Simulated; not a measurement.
# HgSe5, PBE: a self-consistent calculation at fixed positions

Program: an electronic-structure code (development build), plane waves with its own PAW datasets. The cell is a known structure type with other elements put in, then strained and with its atoms displaced. It was generated, and needn't be a real material.

## Input

Lengths are in Å, energies in eV and positions fractional. Keys for the starting density, mixing and convergence are left out.

```yaml
crystal:
  lattice:
    - [-0.009854, -0.070621, 4.484065]
    - [6.444597, -6.42208, 2.322588]
    - [6.232693, 6.200322, -2.348713]
  atoms:
    - { symbol: Hg, position: [0.027815, 0.993522, 0.000512] }
    - { symbol: Se, position: [0.381898, 0.992992, 0.251279] }
    - { symbol: Se, position: [0.598042, 0.274298, 0.999116] }
    - { symbol: Se, position: [0.14898, 0.980524, 0.702237] }
    - { symbol: Se, position: [0.864928, 0.703391, 0.006137] }
    - { symbol: Se, position: [0.770921, 0.484981, 0.527249] }
kpoints:
  mp_grid: { grid: [4, 2, 2], shift: [0.5, 0.0, 0.0] }
magnetization:
  spin_polarized: false
scf:
  occupations: { method: fermi_dirac }
  lower_state_search: "off"
hamiltonian:
  pseudopotentials: { kind: paw }
  xc: pbe
basis:
  ecutwfc: 420
```

## Result

- Free energy: -41149.0258 eV per cell, -6858.1710 eV per atom (its zero depends on the PAW datasets)
- Energy extrapolated to zero smearing: -41148.6087 eV per cell
- Valence electrons: 100
- k-points at the start of the run: 8
- Spin: not polarised

Electrons near each atom are the smooth valence density's integral over a sphere (radii in Å: Hg 1.40, Se 1.40). The spheres may overlap, only waves up to 11 Å⁻¹ are summed, and the values aren't ionic charges.

| Atom | Electrons |
|---|---|
| Hg 1 | 18.50 |
| Se 2 | 14.70 |
| Se 3 | 14.50 |
| Se 4 | 14.50 |
| Se 5 | 14.47 |
| Se 6 | 14.43 |

Long-wave Fourier components of the smooth valence density, as its integral over the cell times exp(-iG·r), in electrons:

| h k l | d, Å | Re | Im |
|---|---|---|---|
| 0 1 0 | 9.075 | 27.2 | 1.38 |
| 0 0 1 | 8.761 | 29.4 | 1.36 |
| 0 1 1 | 6.336 | 20.9 | -2.00 |
| 0 1 -1 | 6.271 | 21.3 | 4.14 |
| 0 2 0 | 4.537 | 31.1 | 4.78 |
| 0 0 2 | 4.380 | 30.0 | -12.5 |
| 1 1 -1 | 4.263 | 8.36 | 10.1 |
| 1 0 -1 | 4.233 | 10.0 | -11.6 |
| 1 1 0 | 4.219 | 11.8 | -18.7 |
| 1 0 0 | 4.180 | 12.9 | 7.99 |
| 0 2 1 | 4.046 | -25.8 | -3.68 |
| 0 2 -1 | 4.012 | -20.8 | -6.66 |
| 0 1 2 | 3.961 | -23.4 | -5.22 |
| 0 1 -2 | 3.929 | -26.4 | -0.23 |

This state isn't known to be the ground state.
